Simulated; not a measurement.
# AgAlS2, a composed functional: a self-consistent calculation at fixed positions

Program: an electronic-structure code (development build), plane waves with its own PAW datasets. The cell is strained, with displaced atoms. It was generated, and needn't be a real material.

## Input

Lengths are in Å, energies in eV and positions fractional. Keys for the starting density, mixing and convergence are left out.

```yaml
crystal:
  lattice:
    - [3.547383, -0.032394, 0.029298]
    - [-1.801746, 3.153967, -0.085959]
    - [0.057257, -0.160919, 7.1026]
  atoms:
    - { symbol: Ag, position: [0.332681, 0.665465, 0.536044] }
    - { symbol: Al, position: [0.991014, 0.999296, 0.005551] }
    - { symbol: S, position: [0.33616, 0.669303, 0.177209] }
    - { symbol: S, position: [0.677363, 0.356784, 0.817375] }
kpoints:
  mp_grid: { grid: [6, 6, 3], shift: [0.0, 0.0, 0.0] }
magnetization:
  spin_polarized: false
scf:
  occupations: { method: gaussian, width: 0.0556 }
  lower_state_search: "off"
hamiltonian:
  pseudopotentials: { kind: paw }
  xc:
    exchange: { pbe: { weight: 1.0, kappa: 0.743, mu: 0.2364 } }
    correlation: pbe
basis:
  ecutwfc: 420
```

## Result

- Free energy: -9953.6236 eV per cell, -2488.4059 eV per atom (its zero depends on the PAW datasets)
- Energy extrapolated to zero smearing: -9953.6236 eV per cell
- Valence electrons: 34
- k-points at the start of the run: 56
- Spin: not polarised

Electrons near each atom are the smooth valence density's integral over a sphere (radii in Å: Ag 1.40, Al 1.40, S 1.32). The spheres may overlap, only waves up to 11 Å⁻¹ are summed, and the values aren't ionic charges.

| Atom | Electrons |
|---|---|
| Ag 1 | 17.85 |
| Al 2 | 2.29 |
| S 3 | 5.46 |
| S 4 | 5.41 |

Long-wave Fourier components of the smooth valence density, as the integral over the cell of the density times exp(-iG·r), in electrons:

| h k l | d, Å | Re | Im |
|---|---|---|---|
| 0 0 1 | 7.096 | -10.4 | 3.91 |
| 0 0 2 | 3.548 | 9.15 | -6.33 |
| 0 1 0 | 3.135 | -9.23 | 11.5 |
| 1 -1 0 | 3.110 | -8.51 | 11.2 |
| 1 0 0 | 3.064 | -8.49 | -11.0 |
| 0 1 -1 | 2.917 | 3.89 | -8.46 |
| 1 -1 1 | 2.888 | 6.92 | -11.6 |
| 1 0 -1 | 2.822 | 6.59 | 11.4 |
| 0 1 1 | 2.821 | 6.37 | -11.7 |
| 1 -1 -1 | 2.812 | 3.80 | -8.91 |
| 1 0 1 | 2.804 | 3.81 | 8.96 |
| 0 1 -2 | 2.404 | -9.66 | 5.95 |
| 1 -1 2 | 2.382 | 2.42 | 10.6 |
| 0 0 3 | 2.365 | -11.0 | 6.27 |

This state isn't known to be the ground state.
